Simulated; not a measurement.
# Sc4Pt6Si4, PBE: a self-consistent calculation at fixed positions

Program: an electronic-structure code (development build), plane waves with its own PAW datasets. The cell is a slab in vacuum. It was generated, and needn't be a real material.

## Input

Lengths are in Å, energies in eV and positions fractional. Keys for the starting density, mixing and convergence are left out.

```yaml
crystal:
  lattice:
    - [9.499973, 0.0, 0.0]
    - [-0.051626, -6.371121, 0.0]
    - [0.0, 0.0, 14.456145]
  atoms:
    - { symbol: Sc, position: [0.016977, 0.37821, 0.233137] }
    - { symbol: Sc, position: [0.731839, 0.602427, 0.145854] }
    - { symbol: Sc, position: [0.300544, 0.881901, 0.024296] }
    - { symbol: Sc, position: [0.596798, 0.105644, 0.109722] }
    - { symbol: Pt, position: [0.28542, 0.198145, 0.179532] }
    - { symbol: Pt, position: [0.454759, 0.788956, 0.228776] }
    - { symbol: Pt, position: [0.023233, 0.686749, 0.084279] }
    - { symbol: Pt, position: [0.875052, 0.304181, 0.028695] }
    - { symbol: Pt, position: [0.878275, 0.990528, 0.190225] }
    - { symbol: Pt, position: [0.451826, 0.49837, 0.065188] }
    - { symbol: Si, position: [0.083662, 0.068406, 0.106284] }
    - { symbol: Si, position: [0.844334, 0.916953, 0.024379] }
    - { symbol: Si, position: [0.247456, 0.56745, 0.156256] }
    - { symbol: Si, position: [0.504424, 0.404229, 0.237967] }
kpoints:
  mp_grid: { grid: [2, 3, 1], shift: [0.0, 0.5, 0.0] }
magnetization:
  spin_polarized: false
scf:
  occupations: { method: gaussian, width: 0.1759 }
  lower_state_search: "off"
hamiltonian:
  pseudopotentials: { kind: paw }
  xc: pbe
basis:
  ecutwfc: 420
```

## Result

- Free energy: -86223.9627 eV per cell, -6158.8545 eV per atom (its zero depends on the PAW datasets)
- Energy extrapolated to zero smearing: -86223.8569 eV per cell
- Valence electrons: 168
- k-points at the start of the run: 4
- Spin: not polarised

Electrons near each atom are the smooth valence density's integral over a sphere (radii in Å: Sc 1.40, Pt 1.40, Si 1.40). The spheres may overlap, only waves up to 11 Å⁻¹ are summed, and the values aren't ionic charges.

| Atom | Electrons |
|---|---|
| Sc 1 | 9.43 |
| Sc 2 | 9.42 |
| Sc 3 | 9.40 |
| Sc 4 | 9.37 |
| Pt 5 | 17.05 |
| Pt 6 | 16.79 |
| Pt 7 | 17.06 |
| Pt 8 | 16.81 |
| Pt 9 | 17.03 |
| Pt 10 | 16.93 |
| Si 11 | 3.71 |
| Si 12 | 3.42 |
| Si 13 | 3.59 |
| Si 14 | 3.22 |

Long-wave Fourier components of the smooth valence density, as its integral over the cell times exp(-iG·r), in electrons:

| h k l | d, Å | Re | Im |
|---|---|---|---|
| 0 0 1 | 14.456 | 100 | -106 |
| 1 0 0 | 9.500 | 3.65 | -2.02 |
| 1 0 1 | 7.939 | 2.89 | 4.31 |
| 1 0 -1 | 7.939 | 11.3 | 0.20 |
| 0 0 2 | 7.228 | -5.11 | -92.0 |
| 0 1 0 | 6.371 | -2.44 | 0.28 |
| 0 1 1 | 5.830 | -5.36 | -4.62 |
| 0 1 -1 | 5.830 | -8.33 | 2.78 |
| 1 0 2 | 5.752 | 8.82 | 3.41 |
| 1 0 -2 | 5.752 | 7.82 | 9.21 |
| 1 -1 0 | 5.311 | 0.17 | 10.3 |
| 1 1 0 | 5.272 | 7.81 | -7.90 |
| 1 -1 1 | 4.985 | 6.73 | -13.8 |
| 1 -1 -1 | 4.985 | -17.5 | 5.40 |

This state isn't known to be the ground state.
